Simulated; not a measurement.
# Mg6Eu4, PBE +U: a self-consistent calculation at fixed positions

Program: an electronic-structure code (development build), plane waves with its own PAW datasets. The cell is a known structure type with other elements put in, at an estimated volume. It was generated, and needn't be a real material.

## Input

Lengths are in Å, energies in eV and positions fractional. Keys for the starting density, mixing and convergence are left out.

```yaml
crystal:
  lattice:
    - [4.7999781, 0.0, 0.0]
    - [-2.39998905, 4.15690441, 0.0]
    - [0.0, 0.0, 15.17723275]
  atoms:
    - { symbol: Mg, position: [0.3333, 0.6667, 0.315] }
    - { symbol: Mg, position: [0.3333, 0.6667, 0.815] }
    - { symbol: Mg, position: [0.6667, 0.3333, 0.185] }
    - { symbol: Mg, position: [0.6667, 0.3333, 0.685] }
    - { symbol: Eu, position: [0.3333, 0.6667, 0.1175] }
    - { symbol: Eu, position: [0.3333, 0.6667, 0.6175] }
    - { symbol: Eu, position: [0.6667, 0.3333, 0.3825] }
    - { symbol: Eu, position: [0.6667, 0.3333, 0.8825] }
    - { symbol: Mg, position: [0.0, 0.0, 0.0] }
    - { symbol: Mg, position: [0.0, 0.0, 0.5] }
kpoints:
  mp_grid: { grid: [4, 4, 2], shift: [0.0, 0.0, 0.0] }
magnetization:
  spin_polarized: true
scf:
  occupations: { method: fermi_dirac, width: 0.0556 }
hamiltonian:
  pseudopotentials: { kind: paw }
  xc: pbe
  hubbard:
    projectors: all-electron-ortho-atomic
    sites: [{ species: Eu, l: f, u_eff: 6.64 }]
basis:
  ecutwfc: 420
```

## Result

- Free energy: -46602.3945 eV per cell, -4660.2395 eV per atom (its zero depends on the PAW datasets)
- Energy extrapolated to zero smearing: -46602.3506 eV per cell
- Valence electrons: 128
- k-points at the start of the run: 14
- Spin: collinear
- Total spin moment of the cell: about 29.9 μB

Electrons near each atom are the smooth valence density's integral over a sphere (radii in Å: Mg 1.40, Eu 1.40). The spheres may overlap, only waves up to 11 Å⁻¹ are summed, and the values aren't ionic charges. The spin moments are the program's own, from other spheres that don't overlap.

| Atom | Electrons | Spin moment, μB |
|---|---|---|
| Mg 1 | 8.99 | 0.04 |
| Mg 2 | 8.99 | 0.04 |
| Mg 3 | 8.99 | 0.04 |
| Mg 4 | 8.99 | 0.04 |
| Eu 5 | 14.94 | 6.94 |
| Eu 6 | 14.94 | 6.94 |
| Eu 7 | 14.94 | 6.94 |
| Eu 8 | 14.94 | 6.94 |
| Mg 9 | 8.87 | 0.09 |
| Mg 10 | 8.87 | 0.09 |

Long-wave Fourier components of the smooth valence density, as its integral over the cell times exp(-iG·r), in electrons:

| h k l | d, Å | Re | Im |
|---|---|---|---|
| 0 0 2 | 7.589 | -1.21 | 0.00 |
| 1 0 0 | 4.157 | -24.4 | 0.00 |
| 0 1 0 | 4.157 | -24.4 | 0.00 |
| 1 -1 0 | 4.157 | -24.5 | 0.00 |
| 0 0 4 | 3.794 | -31.7 | 0.00 |
| 1 0 2 | 3.646 | 4.00 | 0.00 |
| 1 0 -2 | 3.646 | 43.1 | 0.00 |
| 0 1 2 | 3.646 | 43.1 | 0.00 |
| 0 1 -2 | 3.646 | 4.00 | 0.00 |
| 1 -1 2 | 3.646 | 43.0 | 0.00 |
| 1 -1 -2 | 3.646 | 4.02 | 0.00 |
| 0 1 4 | 2.802 | 62.1 | 0.00 |
| 0 1 -4 | 2.802 | 3.17 | 0.00 |
| 1 0 4 | 2.802 | 3.17 | 0.00 |

A later search on this cell and these settings reached a lower state, so the state above isn't the ground state.
